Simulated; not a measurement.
# Ba4O12Tb2Sb2, PBEsol: a self-consistent calculation at fixed positions

Program: an electronic-structure code (development build), plane waves with its own PAW datasets. The cell is a slab in vacuum. It was generated, and needn't be a real material.

## Input

Lengths are in Å, energies in eV and positions fractional. Keys for the starting density, mixing and convergence are left out.

```yaml
crystal:
  lattice:
    - [10.25723, 0.0, 0.0]
    - [-1.767828, -5.556233, 0.0]
    - [0.0, 0.0, 21.53845137]
  atoms:
    - { symbol: Ba, position: [0.971691, 0.430792, 0.45686075], spin: 0.0 }
    - { symbol: Ba, position: [0.513538, 0.731022, 0.5746658], spin: 0.0 }
    - { symbol: Ba, position: [0.690249, 0.786908, 0.39758705], spin: 0.0 }
    - { symbol: Ba, position: [0.241297, 0.090716, 0.51650399], spin: 0.0 }
    - { symbol: O, position: [0.97276, 0.936639, 0.45525439], spin: 0.0 }
    - { symbol: O, position: [0.522644, 0.242917, 0.57253115], spin: 0.0 }
    - { symbol: O, position: [0.475061, 0.419709, 0.4577241], spin: 0.0 }
    - { symbol: O, position: [0.021759, 0.729295, 0.57474387], spin: 0.0 }
    - { symbol: O, position: [0.683613, 0.281411, 0.40450887], spin: 0.0 }
    - { symbol: O, position: [0.235252, 0.580686, 0.52201009], spin: 0.0 }
    - { symbol: O, position: [0.186537, 0.806292, 0.39572696], spin: 0.0 }
    - { symbol: O, position: [0.730242, 0.09797, 0.51695876], spin: 0.0 }
    - { symbol: O, position: [0.185156, 0.268394, 0.39464304], spin: 0.0 }
    - { symbol: O, position: [0.730687, 0.558257, 0.51024709], spin: 0.0 }
    - { symbol: O, position: [0.469266, 0.954622, 0.45845344], spin: 0.0 }
    - { symbol: O, position: [0.029812, 0.249055, 0.57530209], spin: 0.0 }
    - { symbol: Tb, position: [0.328502, 0.623376, 0.42487553], spin: 6.0 }
    - { symbol: Tb, position: [0.880982, 0.895021, 0.54665514], spin: 6.0 }
    - { symbol: Sb, position: [0.6059, 0.260972, 0.48687722], spin: 0.0 }
    - { symbol: Sb, position: [0.15655, 0.558265, 0.60535696], spin: 0.0 }
kpoints:
  mp_grid: { grid: [2, 3, 1], shift: [0.0, 0.0, 0.0] }
magnetization:
  spin_polarized: true
scf:
  occupations: { method: fermi_dirac, width: 0.0743 }
hamiltonian:
  pseudopotentials: { kind: paw }
  xc: pbesol
efield:
  axis: 3
  dipole_correction: true
basis:
  ecutwfc: 420
```

## Result

- Free energy: -62682.2636 eV per cell, -3134.1132 eV per atom (its zero depends on the PAW datasets)
- Energy extrapolated to zero smearing: -62682.2045 eV per cell
- Valence electrons: 180
- k-points at the start of the run: 4
- Spin: collinear
- Total spin moment of the cell: about 14.0 μB

Electrons near each atom are the smooth valence density's integral over a sphere (radii in Å: Ba 1.40, O 0.95, Tb 1.40, Sb 1.40). The spheres may overlap, only waves up to 11 Å⁻¹ are summed, and the values aren't ionic charges. The spin moments are the program's own, from other spheres that don't overlap.

| Atom | Electrons | Spin moment, μB |
|---|---|---|
| Ba 1 | 7.34 | 0.00 |
| Ba 2 | 7.34 | 0.00 |
| Ba 3 | 7.32 | 0.00 |
| Ba 4 | 7.36 | 0.00 |
| O 5 | 5.51 | 0.12 |
| O 6 | 5.58 | 0.02 |
| O 7 | 5.69 | 0.06 |
| O 8 | 5.68 | 0.03 |
| O 9 | 5.64 | 0.02 |
| O 10 | 5.69 | 0.01 |
| O 11 | 5.42 | 0.54 |
| O 12 | 5.70 | 0.03 |
| O 13 | 5.38 | 0.63 |
| O 14 | 5.74 | 0.03 |
| O 15 | 5.69 | 0.07 |
| O 16 | 5.65 | 0.02 |
| Tb 17 | 16.98 | 5.98 |
| Tb 18 | 17.05 | 5.91 |
| Sb 19 | 14.35 | 0.00 |
| Sb 20 | 13.44 | 0.00 |

Long-wave Fourier components of the smooth valence density, as its integral over the cell times exp(-iG·r), in electrons:

| h k l | d, Å | Re | Im |
|---|---|---|---|
| 0 0 1 | 21.538 | -162 | -3.97 |
| 0 0 2 | 10.769 | 116 | 5.77 |
| 1 0 0 | 9.774 | 0.08 | -6.81 |
| 1 0 1 | 8.901 | 0.25 | 14.6 |
| 1 0 -1 | 8.901 | 1.80 | -8.18 |
| 1 0 2 | 7.238 | -0.71 | -13.7 |
| 1 0 -2 | 7.238 | -6.85 | 25.5 |
| 0 0 3 | 7.179 | -58.4 | -4.36 |
| 1 0 3 | 5.786 | -0.18 | 6.63 |
| 1 0 -3 | 5.786 | 13.8 | -39.3 |
| 1 -1 0 | 5.617 | -5.84 | 11.2 |
| 0 1 0 | 5.556 | -10.8 | 10.1 |
| 1 -1 1 | 5.435 | 4.15 | -8.17 |
| 1 -1 -1 | 5.435 | 4.26 | -7.58 |

This state isn't known to be the ground state. An open f shell has many self-consistent states, and a run often ends in a higher one.
